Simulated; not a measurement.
# MgS, r2SCAN: a self-consistent calculation at fixed positions

Program: an electronic-structure code (development build), plane waves with its own PAW datasets. The cell is a known structure type with other elements put in, then strained and with its atoms displaced. It was generated, and needn't be a real material.

## Input

Lengths are in Å, energies in eV and positions fractional. Keys for the starting density, mixing and convergence are left out.

```yaml
crystal:
  lattice:
    - [-0.033569, 2.645414, 2.656564]
    - [2.629048, -0.002942, 2.625937]
    - [2.637095, 2.622834, -0.010989]
  atoms:
    - { symbol: Mg, position: [0.929368, 0.013769, 0.08225] }
    - { symbol: S, position: [0.539783, 0.489036, 0.444667] }
kpoints:
  mp_grid: { grid: [6, 6, 6], shift: [0.0, 0.5, 0.5] }
magnetization:
  spin_polarized: false
scf:
  occupations: { method: fermi_dirac, width: 0.0292 }
  lower_state_search: "off"
hamiltonian:
  pseudopotentials: { kind: paw }
  xc: r2scan
basis:
  ecutwfc: 500
```

## Result

- Free energy: -2835.2069 eV per cell, -1417.6035 eV per atom (its zero depends on the PAW datasets)
- Energy extrapolated to zero smearing: -2835.2069 eV per cell
- Valence electrons: 16
- k-points at the start of the run: 108
- Spin: not polarised

Electrons near each atom are the smooth valence density's integral over a sphere (radii in Å: Mg 1.40, S 1.32). The spheres may overlap, only waves up to 11 Å⁻¹ are summed, and the values aren't ionic charges.

| Atom | Electrons |
|---|---|
| Mg 1 | 9.10 |
| S 2 | 5.52 |

Long-wave Fourier components of the smooth valence density, as its integral over the cell times exp(-iG·r), in electrons:

| h k l | d, Å | Re | Im |
|---|---|---|---|
| 1 0 0 | 3.086 | 3.66 | 3.86 |
| 0 0 1 | 3.051 | 3.54 | -4.56 |
| 0 1 0 | 3.039 | 4.27 | -0.82 |
| 1 1 1 | 3.035 | 4.25 | -1.62 |
| 0 1 1 | 2.650 | 7.37 | -2.95 |
| 1 1 0 | 2.646 | 8.30 | 1.97 |
| 1 0 1 | 2.635 | 8.70 | -0.29 |
| 1 0 -1 | 1.887 | 3.60 | 4.26 |
| 1 -1 0 | 1.877 | 5.25 | 2.63 |
| 2 1 1 | 1.874 | 5.83 | 1.51 |
| 0 1 -1 | 1.861 | 5.48 | 2.17 |
| 1 1 2 | 1.860 | 4.69 | -3.21 |
| 1 2 1 | 1.858 | 5.77 | -1.22 |
| 1 -1 -1 | 1.609 | 2.44 | 4.31 |

This state isn't known to be the ground state.
